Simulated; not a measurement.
# N8Si6, a composed functional: a self-consistent calculation at fixed positions

Program: an electronic-structure code (development build), plane waves with its own PAW datasets. The cell matches entry 1001244 of the Crystallography Open Database, at 1.029 times its volume per atom.

## Input

Lengths are in Å, energies in eV and positions fractional. Keys for the starting density, mixing and convergence are left out.

```yaml
crystal:
  lattice:
    - [3.837058, 6.645977, 0.0]
    - [-3.837058, 6.645977, 0.0]
    - [0.0, 0.0, 2.934251]
  atoms:
    - { symbol: "N", position: [0.3333, 0.3334, 0.25] }
    - { symbol: "N", position: [0.6666, 0.6667, 0.75] }
    - { symbol: "N", position: [0.3337, 0.6986, 0.25] }
    - { symbol: "N", position: [0.3014, 0.0323, 0.75] }
    - { symbol: "N", position: [0.9677, 0.3337, 0.25] }
    - { symbol: "N", position: [0.6663, 0.3014, 0.75] }
    - { symbol: "N", position: [0.6986, 0.9677, 0.25] }
    - { symbol: "N", position: [0.0323, 0.6663, 0.75] }
    - { symbol: Si, position: [0.1773, 0.5904, 0.25] }
    - { symbol: Si, position: [0.4096, 0.7677, 0.75] }
    - { symbol: Si, position: [0.2323, 0.1773, 0.25] }
    - { symbol: Si, position: [0.8227, 0.4096, 0.75] }
    - { symbol: Si, position: [0.5904, 0.2323, 0.25] }
    - { symbol: Si, position: [0.7677, 0.8227, 0.75] }
kpoints:
  mp_grid: { grid: [3, 3, 6], shift: [0.0, 0.0, 0.5] }
magnetization:
  spin_polarized: false
scf:
  occupations: { method: fermi_dirac }
  lower_state_search: "off"
hamiltonian:
  pseudopotentials: { kind: paw }
  xc:
    exchange: { pbe: { weight: 1.0, kappa: 0.488, mu: 0.2221 } }
    correlation: pbe
basis:
  ecutwfc: 420
```

## Result

- Free energy: -6872.0177 eV per cell, -490.8584 eV per atom (its zero depends on the PAW datasets)
- Energy extrapolated to zero smearing: -6872.0177 eV per cell
- Valence electrons: 64
- k-points at the start of the run: 15
- Spin: not polarised

Electrons near each atom are the smooth valence density's integral over a sphere (radii in Å: N 1.02, Si 1.40). The spheres may overlap, only waves up to 11 Å⁻¹ are summed, and the values aren't ionic charges.

| Atom | Electrons |
|---|---|
| N 1 | 5.37 |
| N 2 | 5.37 |
| N 3 | 5.28 |
| N 4 | 5.28 |
| N 5 | 5.28 |
| N 6 | 5.28 |
| N 7 | 5.28 |
| N 8 | 5.28 |
| Si 9 | 5.49 |
| Si 10 | 5.50 |
| Si 11 | 5.49 |
| Si 12 | 5.49 |
| Si 13 | 5.49 |
| Si 14 | 5.49 |

Long-wave Fourier components of the smooth valence density, as its integral over the cell times exp(-iG·r), in electrons:

| h k l | d, Å | Re | Im |
|---|---|---|---|
| 0 1 0 | 6.646 | -4.88 | 0.00 |
| 1 0 0 | 6.646 | -4.88 | 0.00 |
| 1 1 0 | 6.646 | -4.88 | 0.00 |
| 1 -1 0 | 3.837 | -5.27 | 0.01 |
| 1 2 0 | 3.837 | -5.27 | 0.00 |
| 2 1 0 | 3.837 | -5.27 | 0.00 |
| 0 2 0 | 3.323 | -9.45 | 0.00 |
| 2 0 0 | 3.323 | -9.45 | 0.00 |
| 2 2 0 | 3.323 | -9.45 | 0.00 |
| 0 1 1 | 2.684 | -5.57 | 0.00 |
| 0 1 -1 | 2.684 | 5.57 | 0.00 |
| 1 0 1 | 2.684 | -5.57 | 0.00 |
| 1 0 -1 | 2.684 | 5.57 | 0.00 |
| 1 1 1 | 2.684 | 5.57 | 0.00 |

This state isn't known to be the ground state.
